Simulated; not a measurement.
# BiAu3, PBE: a self-consistent calculation at fixed positions

Program: an electronic-structure code (development build), plane waves with its own PAW datasets. The cell is a known structure type with other elements put in, then strained and with its atoms displaced. It was generated, and needn't be a real material.

## Input

Lengths are in Å, energies in eV and positions fractional. Keys for the starting density, mixing and convergence are left out.

```yaml
crystal:
  lattice:
    - [0.100119, 3.309781, 3.233678]
    - [3.322413, 0.078727, 3.255069]
    - [3.217293, 3.226053, 0.183847]
  atoms:
    - { symbol: Bi, position: [0.008446, 0.993716, 0.020286] }
    - { symbol: Au, position: [0.475579, 0.48904, 0.514591] }
    - { symbol: Au, position: [0.266345, 0.255422, 0.236514] }
    - { symbol: Au, position: [0.736117, 0.770655, 0.726892] }
kpoints:
  mp_grid: { grid: [5, 5, 5], shift: [0.0, 0.5, 0.5] }
magnetization:
  spin_polarized: false
scf:
  occupations: { method: fermi_dirac }
  lower_state_search: "off"
hamiltonian:
  pseudopotentials: { kind: paw }
  xc: pbe
basis:
  ecutwfc: 420
```

## Result

- Free energy: -51841.3365 eV per cell, -12960.3341 eV per atom (its zero depends on the PAW datasets)
- Energy extrapolated to zero smearing: -51841.3072 eV per cell
- Valence electrons: 72
- k-points at the start of the run: 63
- Spin: not polarised

Electrons near each atom are the smooth valence density's integral over a sphere (radii in Å: Bi 1.40, Au 1.40). The spheres may overlap, only waves up to 11 Å⁻¹ are summed, and the values aren't ionic charges.

| Atom | Electrons |
|---|---|
| Bi 1 | 13.19 |
| Au 2 | 18.15 |
| Au 3 | 18.19 |
| Au 4 | 18.24 |

Long-wave Fourier components of the smooth valence density, as its integral over the cell times exp(-iG·r), in electrons:

| h k l | d, Å | Re | Im |
|---|---|---|---|
| 1 1 1 | 3.835 | -1.99 | -3.14 |
| 0 1 0 | 3.710 | -2.80 | -0.68 |
| 1 0 0 | 3.676 | -6.56 | -2.57 |
| 0 0 1 | 3.549 | -4.92 | -0.04 |
| 1 0 1 | 3.225 | -3.78 | -3.41 |
| 0 1 1 | 3.215 | -3.98 | -1.85 |
| 1 1 0 | 3.144 | -4.10 | 4.77 |
| 1 2 1 | 2.324 | 32.0 | 0.18 |
| 2 1 1 | 2.311 | 31.2 | 1.71 |
| 1 -1 0 | 2.281 | 31.1 | 1.51 |
| 1 1 2 | 2.272 | 30.7 | 1.32 |
| 0 1 -1 | 2.196 | 29.1 | -1.06 |
| 1 0 -1 | 2.179 | 28.9 | 0.34 |
| 1 2 2 | 1.978 | -3.52 | -1.77 |

This state isn't known to be the ground state.
